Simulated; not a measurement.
# Sb2Pd2, r2SCAN: a self-consistent calculation at fixed positions

Program: an electronic-structure code (development build), plane waves with its own PAW datasets. The cell is strained, with displaced atoms. It was generated, and needn't be a real material.

## Input

Lengths are in Å, energies in eV and positions fractional. Keys for the starting density, mixing and convergence are left out.

```yaml
crystal:
  lattice:
    - [2.006618, 3.542867, -0.007979]
    - [-2.001752, 3.540058, -0.065467]
    - [0.078869, -0.058176, 5.537875]
  atoms:
    - { symbol: Sb, position: [0.312349, 0.364323, 0.219044] }
    - { symbol: Sb, position: [0.649092, 0.675382, 0.74037] }
    - { symbol: Pd, position: [0.973562, 0.005208, 0.970658] }
    - { symbol: Pd, position: [0.040256, 0.972114, 0.482085] }
kpoints:
  mp_grid: { grid: [5, 5, 3], shift: [0.5, 0.5, 0.0] }
magnetization:
  spin_polarized: false
scf:
  occupations: { method: fermi_dirac, width: 0.0633 }
  lower_state_search: "off"
hamiltonian:
  pseudopotentials: { kind: paw }
  xc: r2scan
basis:
  ecutwfc: 500
```

## Result

- Free energy: -26971.2139 eV per cell, -6742.8035 eV per atom (its zero depends on the PAW datasets)
- Energy extrapolated to zero smearing: -26971.2062 eV per cell
- Valence electrons: 66
- k-points at the start of the run: 38
- Spin: not polarised

Electrons near each atom are the smooth valence density's integral over a sphere (radii in Å: Sb 1.40, Pd 1.40). The spheres may overlap, only waves up to 11 Å⁻¹ are summed, and the values aren't ionic charges.

| Atom | Electrons |
|---|---|
| Sb 1 | 13.19 |
| Sb 2 | 13.21 |
| Pd 3 | 17.62 |
| Pd 4 | 17.54 |

Long-wave Fourier components of the smooth valence density, as its integral over the cell times exp(-iG·r), in electrons:

| h k l | d, Å | Re | Im |
|---|---|---|---|
| 0 0 1 | 5.535 | 1.48 | 1.33 |
| 1 1 0 | 3.541 | 17.0 | 0.76 |
| 1 0 0 | 3.490 | 15.7 | -2.30 |
| 0 1 0 | 3.485 | 14.7 | 3.24 |
| 1 1 -1 | 3.011 | -16.0 | 3.77 |
| 0 1 -1 | 2.997 | 13.2 | -6.74 |
| 1 0 1 | 2.972 | -15.9 | 1.75 |
| 1 1 1 | 2.955 | 14.4 | 5.09 |
| 1 0 -1 | 2.933 | 15.3 | 3.83 |
| 0 1 1 | 2.903 | -14.5 | -1.58 |
| 0 0 2 | 2.768 | 4.99 | 2.25 |
| 0 1 -2 | 2.205 | 24.4 | -6.94 |
| 1 1 -2 | 2.203 | 20.4 | -5.57 |
| 1 0 2 | 2.184 | 20.0 | 5.79 |

This state isn't known to be the ground state.
